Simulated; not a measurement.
# F6NaYGa2, a composed functional: a self-consistent calculation at fixed positions

Program: an electronic-structure code (development build), plane waves with its own PAW datasets. The cell is a known structure type with other elements put in, then strained and with its atoms displaced. It was generated, and needn't be a real material.

## Input

Lengths are in Å, energies in eV and positions fractional. Keys for the starting density, mixing and convergence are left out.

```yaml
crystal:
  lattice:
    - [-0.023737, 4.17696, 4.052161]
    - [4.120473, 0.075873, 3.95255]
    - [4.17529, 4.132167, 0.021056]
  atoms:
    - { symbol: F, position: [0.746028, 0.271482, 0.232764] }
    - { symbol: F, position: [0.248526, 0.755632, 0.249566] }
    - { symbol: F, position: [0.244331, 0.764846, 0.748291] }
    - { symbol: F, position: [0.761953, 0.238879, 0.758019] }
    - { symbol: F, position: [0.254175, 0.232338, 0.748578] }
    - { symbol: F, position: [0.759673, 0.784019, 0.234885] }
    - { symbol: Na, position: [0.485449, 0.490995, 0.513497] }
    - { symbol: "Y", position: [0.020725, 0.985982, 0.001751] }
    - { symbol: Ga, position: [0.242347, 0.239013, 0.26518] }
    - { symbol: Ga, position: [0.740719, 0.758636, 0.748575] }
kpoints:
  mp_grid: { grid: [4, 4, 4], shift: [0.0, 0.0, 0.0] }
magnetization:
  spin_polarized: false
scf:
  occupations: { method: fermi_dirac, width: 0.0329 }
  lower_state_search: "off"
hamiltonian:
  pseudopotentials: { kind: paw }
  xc: { exchange: { slater: 0.6, pbe: 0.4 }, correlation: lyp }
basis:
  ecutwfc: 420
```

## Result

- Free energy: -17440.2713 eV per cell, -1744.0271 eV per atom (its zero depends on the PAW datasets)
- Energy extrapolated to zero smearing: -17440.2713 eV per cell
- Valence electrons: 88
- k-points at the start of the run: 36
- Spin: not polarised

Electrons near each atom are the smooth valence density's integral over a sphere (radii in Å: F 0.96, Na 1.40, Y 1.40, Ga 1.40). The spheres may overlap, only waves up to 11 Å⁻¹ are summed, and the values aren't ionic charges.

| Atom | Electrons |
|---|---|
| F 1 | 6.69 |
| F 2 | 6.75 |
| F 3 | 6.74 |
| F 4 | 6.71 |
| F 5 | 6.79 |
| F 6 | 6.79 |
| Na 7 | 9.05 |
| Y 8 | 10.23 |
| Ga 9 | 11.41 |
| Ga 10 | 11.41 |

Long-wave Fourier components of the smooth valence density, as its integral over the cell times exp(-iG·r), in electrons:

| h k l | d, Å | Re | Im |
|---|---|---|---|
| 1 0 0 | 4.786 | 0.72 | -1.69 |
| 1 1 1 | 4.748 | 2.16 | -1.00 |
| 0 0 1 | 4.713 | 0.41 | 0.67 |
| 0 1 0 | 4.630 | 3.70 | 0.13 |
| 0 1 1 | 4.159 | 6.36 | 1.69 |
| 1 0 1 | 4.115 | 6.35 | 0.77 |
| 1 1 0 | 3.990 | 6.50 | -0.50 |
| 1 1 2 | 2.937 | 18.8 | -0.52 |
| 1 -1 0 | 2.914 | 18.6 | -1.02 |
| 2 1 1 | 2.908 | 18.7 | 3.09 |
| 1 0 -1 | 2.908 | 18.6 | 3.48 |
| 1 2 1 | 2.852 | 19.0 | 3.58 |
| 0 1 -1 | 2.823 | 18.3 | 1.06 |
| 1 -1 -1 | 2.511 | -2.31 | -1.63 |

This state isn't known to be the ground state.
